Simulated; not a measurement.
# P8Zn4, a composed functional: a self-consistent calculation at fixed positions

Program: an electronic-structure code (development build), plane waves with its own PAW datasets. The cell is a known structure type with other elements put in, at an estimated volume, with no exact symmetry. It was generated, and needn't be a real material.

## Input

Lengths are in Å, energies in eV and positions fractional. Keys for the starting density, mixing and convergence are left out.

```yaml
crystal:
  lattice:
    - [9.50520718, 0.00038293, 0.02127871]
    - [0.0002096, 5.19035035, 0.00971831]
    - [0.01111398, 0.00929306, 4.97710576]
  atoms:
    - { symbol: P, position: [0.992097, 0.271786, 0.926606] }
    - { symbol: P, position: [0.009401, 0.721487, 0.439733] }
    - { symbol: P, position: [0.501463, 0.760707, 0.432284] }
    - { symbol: P, position: [0.489223, 0.233865, 0.938214] }
    - { symbol: P, position: [0.114932, 0.440093, 0.586781] }
    - { symbol: P, position: [0.877508, 0.548257, 0.08935] }
    - { symbol: P, position: [0.380822, 0.944313, 0.076317] }
    - { symbol: P, position: [0.624911, 0.04757, 0.582751] }
    - { symbol: Zn, position: [0.152686, 0.1078, 0.255188] }
    - { symbol: Zn, position: [0.847946, 0.88116, 0.761705] }
    - { symbol: Zn, position: [0.344741, 0.596589, 0.760241] }
    - { symbol: Zn, position: [0.654516, 0.397684, 0.265976] }
kpoints:
  mp_grid: { grid: [2, 4, 4], shift: [0.0, 0.0, 0.0] }
magnetization:
  spin_polarized: false
scf:
  occupations: { method: fermi_dirac }
  lower_state_search: "off"
hamiltonian:
  pseudopotentials: { kind: paw }
  xc: { exchange: rpbe, correlation: vwn5 }
basis:
  ecutwfc: 420
```

## Result

- Free energy: -19630.3427 eV per cell, -1635.8619 eV per atom (its zero depends on the PAW datasets)
- Energy extrapolated to zero smearing: -19630.3426 eV per cell
- Valence electrons: 88
- k-points at the start of the run: 20
- Spin: not polarised

Electrons near each atom are the smooth valence density's integral over a sphere (radii in Å: P 1.39, Zn 1.40). The spheres may overlap, only waves up to 11 Å⁻¹ are summed, and the values aren't ionic charges.

| Atom | Electrons |
|---|---|
| P 1 | 5.06 |
| P 2 | 5.08 |
| P 3 | 4.92 |
| P 4 | 4.99 |
| P 5 | 5.14 |
| P 6 | 5.00 |
| P 7 | 5.03 |
| P 8 | 4.85 |
| Zn 9 | 11.30 |
| Zn 10 | 11.36 |
| Zn 11 | 11.36 |
| Zn 12 | 11.35 |

Long-wave Fourier components of the smooth valence density, as its integral over the cell times exp(-iG·r), in electrons:

| h k l | d, Å | Re | Im |
|---|---|---|---|
| 1 0 0 | 9.505 | 0.42 | -0.08 |
| 0 1 0 | 5.190 | -1.60 | 0.15 |
| 0 0 1 | 4.977 | 0.02 | 0.22 |
| 2 0 0 | 4.753 | -0.19 | 0.34 |
| 1 1 0 | 4.556 | 6.60 | -0.09 |
| 1 -1 0 | 4.555 | 8.48 | -0.41 |
| 1 0 1 | 4.417 | 0.34 | -0.22 |
| 1 0 -1 | 4.401 | -0.18 | -0.95 |
| 0 1 1 | 3.599 | -16.6 | -5.17 |
| 0 1 -1 | 3.586 | 18.0 | -4.25 |
| 2 1 0 | 3.505 | -23.2 | -0.67 |
| 2 -1 0 | 3.505 | 23.6 | -0.48 |
| 2 0 1 | 3.445 | -29.8 | 11.3 |
| 2 0 -1 | 3.429 | 29.6 | 11.0 |

This state isn't known to be the ground state.
